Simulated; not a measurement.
# Mg8Yb4, a composed functional: a self-consistent calculation at fixed positions

Program: an electronic-structure code (development build), plane waves with its own PAW datasets. The cell is strained, with displaced atoms. It was generated, and needn't be a real material.

## Input

Lengths are in Å, energies in eV and positions fractional. Keys for the starting density, mixing and convergence are left out.

```yaml
crystal:
  lattice:
    - [6.188512, 0.133654, -0.115766]
    - [-2.978508, 5.345085, -0.025358]
    - [-0.187566, -0.155732, 10.256983]
  atoms:
    - { symbol: Mg, position: [0.877802, 0.685592, 0.22226] }
    - { symbol: Mg, position: [0.12153, 0.763516, 0.752215] }
    - { symbol: Mg, position: [0.258417, 0.125953, 0.240118] }
    - { symbol: Mg, position: [0.227082, 0.371148, 0.711318] }
    - { symbol: Mg, position: [0.822674, 0.188012, 0.222701] }
    - { symbol: Mg, position: [0.656862, 0.804579, 0.759832] }
    - { symbol: Yb, position: [0.411312, 0.761142, 0.088492] }
    - { symbol: Yb, position: [0.684048, 0.390571, 0.564167] }
    - { symbol: Yb, position: [0.349019, 0.640047, 0.444035] }
    - { symbol: Yb, position: [0.664391, 0.325255, 0.892451] }
    - { symbol: Mg, position: [0.986126, 0.013133, 0.984926] }
    - { symbol: Mg, position: [0.959653, 0.014214, 0.513104] }
kpoints:
  mp_grid: { grid: [4, 4, 2], shift: [0.0, 0.0, 0.5] }
magnetization:
  spin_polarized: false
scf:
  occupations: { method: fermi_dirac }
  lower_state_search: "off"
hamiltonian:
  pseudopotentials: { kind: paw }
  xc: { exchange: { b88: 0.26, rpw86: 0.74 }, correlation: lyp }
basis:
  ecutwfc: 420
```

## Result

- Free energy: -70836.6430 eV per cell, -5903.0536 eV per atom (its zero depends on the PAW datasets)
- Energy extrapolated to zero smearing: -70836.3787 eV per cell
- Valence electrons: 176
- k-points at the start of the run: 16
- Spin: not polarised

Electrons near each atom are the smooth valence density's integral over a sphere (radii in Å: Mg 1.40, Yb 1.40). The spheres may overlap, only waves up to 11 Å⁻¹ are summed, and the values aren't ionic charges.

| Atom | Electrons |
|---|---|
| Mg 1 | 8.94 |
| Mg 2 | 8.96 |
| Mg 3 | 8.95 |
| Mg 4 | 9.02 |
| Mg 5 | 8.94 |
| Mg 6 | 8.99 |
| Yb 7 | 22.01 |
| Yb 8 | 22.03 |
| Yb 9 | 22.00 |
| Yb 10 | 22.00 |
| Mg 11 | 8.93 |
| Mg 12 | 8.90 |

Long-wave Fourier components of the smooth valence density, as its integral over the cell times exp(-iG·r), in electrons:

| h k l | d, Å | Re | Im |
|---|---|---|---|
| 0 0 1 | 10.248 | -2.98 | 5.08 |
| 1 0 0 | 5.466 | -19.3 | 9.83 |
| 0 1 0 | 5.406 | -16.3 | 7.95 |
| 1 -1 0 | 5.271 | -8.87 | 2.70 |
| 0 0 2 | 5.124 | 10.7 | -9.44 |
| 1 0 -1 | 4.920 | 15.2 | 7.47 |
| 0 1 -1 | 4.841 | 6.69 | 16.8 |
| 1 0 1 | 4.732 | -20.4 | 3.93 |
| 0 1 1 | 4.725 | 38.1 | -12.6 |
| 1 -1 -1 | 4.719 | -28.0 | -5.66 |
| 1 -1 1 | 4.657 | 9.30 | -0.90 |
| 1 0 -2 | 3.829 | -14.6 | 4.34 |
| 0 1 -2 | 3.775 | -18.9 | 5.64 |
| 1 -1 -2 | 3.705 | -11.4 | 10.7 |

This state isn't known to be the ground state.
